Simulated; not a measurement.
# BeSe, r2SCAN with spin-orbit coupling: a self-consistent calculation at fixed positions

Program: an electronic-structure code (development build), plane waves with its own PAW datasets. The cell is a known structure type with other elements put in, at an estimated volume. It was generated, and needn't be a real material.

## Input

Lengths are in Å, energies in eV and positions fractional. Keys for the starting density, mixing and convergence are left out.

```yaml
crystal:
  lattice:
    - [0.0, 2.595862, 2.595862]
    - [2.595862, 0.0, 2.595862]
    - [2.595862, 2.595862, 0.0]
  atoms:
    - { symbol: Be, position: [0.0, 0.0, 0.0] }
    - { symbol: Se, position: [0.25, 0.25, 0.25] }
kpoints:
  mp_grid: { grid: [6, 6, 6], shift: [0.0, 0.0, 0.0] }
magnetization:
  noncollinear: true
  spin_orbit: true
scf:
  occupations: { method: fermi_dirac }
hamiltonian:
  pseudopotentials: { kind: paw_fr }
  xc: r2scan
basis:
  ecutwfc: 500
```

## Result

- Free energy: -5570.0451 eV per cell, -2785.0226 eV per atom (its zero depends on the PAW datasets)
- Energy extrapolated to zero smearing: -5570.0451 eV per cell
- Valence electrons: 18
- k-points at the start of the run: 16
- Spin: spinor wavefunctions, with every site's spin moment under 0.01 μB

Electrons near each atom are the smooth valence density's integral over a sphere (radii in Å: Be 1.31, Se 1.40). The spheres may overlap, only waves up to 11 Å⁻¹ are summed, and the values aren't ionic charges.

| Atom | Electrons |
|---|---|
| Be 1 | 2.04 |
| Se 2 | 15.24 |

Long-wave Fourier components of the smooth valence density, as its integral over the cell times exp(-iG·r), in electrons:

| h k l | d, Å | Re | Im |
|---|---|---|---|
| 0 0 1 | 2.997 | 0.52 | -10.9 |
| 0 1 0 | 2.997 | 0.52 | -10.9 |
| 1 0 0 | 2.997 | 0.52 | -10.9 |
| 1 1 1 | 2.997 | 0.52 | 10.9 |
| 0 1 1 | 2.596 | -9.54 | 0.00 |
| 1 0 1 | 2.596 | -9.54 | 0.00 |
| 1 1 0 | 2.596 | -9.54 | 0.00 |
| 0 1 -1 | 1.836 | 7.07 | 0.00 |
| 1 0 -1 | 1.836 | 7.07 | 0.00 |
| 1 1 2 | 1.836 | 7.07 | 0.00 |
| 1 2 1 | 1.836 | 7.07 | 0.00 |
| 1 -1 0 | 1.836 | 7.07 | 0.00 |
| 2 1 1 | 1.836 | 7.07 | 0.00 |
| 0 1 2 | 1.565 | -0.11 | 5.85 |

This state isn't known to be the ground state.
